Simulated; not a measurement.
# Yb4Au4Sb4, PBE +U: a self-consistent calculation at fixed positions

Program: an electronic-structure code (development build), plane waves with its own PAW datasets. The cell matches entry 1510287 of the Crystallography Open Database, at 1.025 times its volume per atom.

## Input

Lengths are in Å, energies in eV and positions fractional. Keys for the starting density, mixing and convergence are left out.

```yaml
crystal:
  lattice:
    - [4.48920941, 0.0, 0.0]
    - [-4.48920941, 7.77554867, 0.0]
    - [0.0, 0.0, 8.06182148]
  atoms:
    - { symbol: Yb, position: [0.0, 0.0, 0.25] }
    - { symbol: Yb, position: [0.0, 0.5, 0.25] }
    - { symbol: Yb, position: [0.0, 0.0, 0.75] }
    - { symbol: Yb, position: [0.0, 0.5, 0.75] }
    - { symbol: Au, position: [0.3333, 0.33335, 0.044] }
    - { symbol: Au, position: [0.3333, 0.83335, 0.044] }
    - { symbol: Au, position: [0.6666, 0.16665, 0.544] }
    - { symbol: Au, position: [0.6666, 0.66665, 0.544] }
    - { symbol: Sb, position: [0.3333, 0.33335, 0.48] }
    - { symbol: Sb, position: [0.3333, 0.83335, 0.48] }
    - { symbol: Sb, position: [0.6666, 0.16665, 0.98] }
    - { symbol: Sb, position: [0.6666, 0.66665, 0.98] }
kpoints:
  mp_grid: { grid: [5, 3, 3], shift: [0.0, 0.0, 0.0] }
magnetization:
  spin_polarized: true
scf:
  occupations: { method: fermi_dirac, width: 0.025 }
hamiltonian:
  pseudopotentials: { kind: paw }
  xc: pbe
  hubbard:
    projectors: all-electron-ortho-atomic
    sites: [{ species: Yb, l: f, u_eff: 4.09 }]
basis:
  ecutwfc: 420
```

## Result

- Free energy: -133722.7744 eV per cell, -11143.5645 eV per atom (its zero depends on the PAW datasets)
- Energy extrapolated to zero smearing: -133722.7697 eV per cell
- Valence electrons: 232
- k-points at the start of the run: 23
- Spin: collinear, with every site's spin moment under 0.01 μB

Electrons near each atom are the smooth valence density's integral over a sphere (radii in Å: Yb 1.40, Au 1.40, Sb 1.40). The spheres may overlap, only waves up to 11 Å⁻¹ are summed, and the values aren't ionic charges.

| Atom | Electrons |
|---|---|
| Yb 1 | 22.13 |
| Yb 2 | 22.13 |
| Yb 3 | 22.13 |
| Yb 4 | 22.13 |
| Au 5 | 18.04 |
| Au 6 | 18.04 |
| Au 7 | 18.04 |
| Au 8 | 18.04 |
| Sb 9 | 13.35 |
| Sb 10 | 13.35 |
| Sb 11 | 13.35 |
| Sb 12 | 13.35 |

Long-wave Fourier components of the smooth valence density, as its integral over the cell times exp(-iG·r), in electrons:

| h k l | d, Å | Re | Im |
|---|---|---|---|
| 0 0 2 | 4.031 | 14.9 | -19.4 |
| 0 2 0 | 3.888 | 25.4 | 0.00 |
| 1 0 0 | 3.888 | 25.4 | -0.02 |
| 1 -2 0 | 3.888 | 25.4 | -0.02 |
| 0 2 1 | 3.502 | 16.9 | 9.65 |
| 0 2 -1 | 3.502 | -16.9 | 9.65 |
| 1 0 1 | 3.502 | -16.9 | -9.65 |
| 1 0 -1 | 3.502 | 16.9 | -9.64 |
| 1 -2 1 | 3.502 | 16.9 | 9.65 |
| 1 -2 -1 | 3.502 | -16.9 | 9.63 |
| 0 2 2 | 2.798 | -98.1 | 7.26 |
| 0 2 -2 | 2.798 | -98.1 | -7.26 |
| 1 0 2 | 2.798 | -98.1 | 7.25 |
| 1 0 -2 | 2.798 | -98.1 | -7.27 |

This state isn't known to be the ground state.
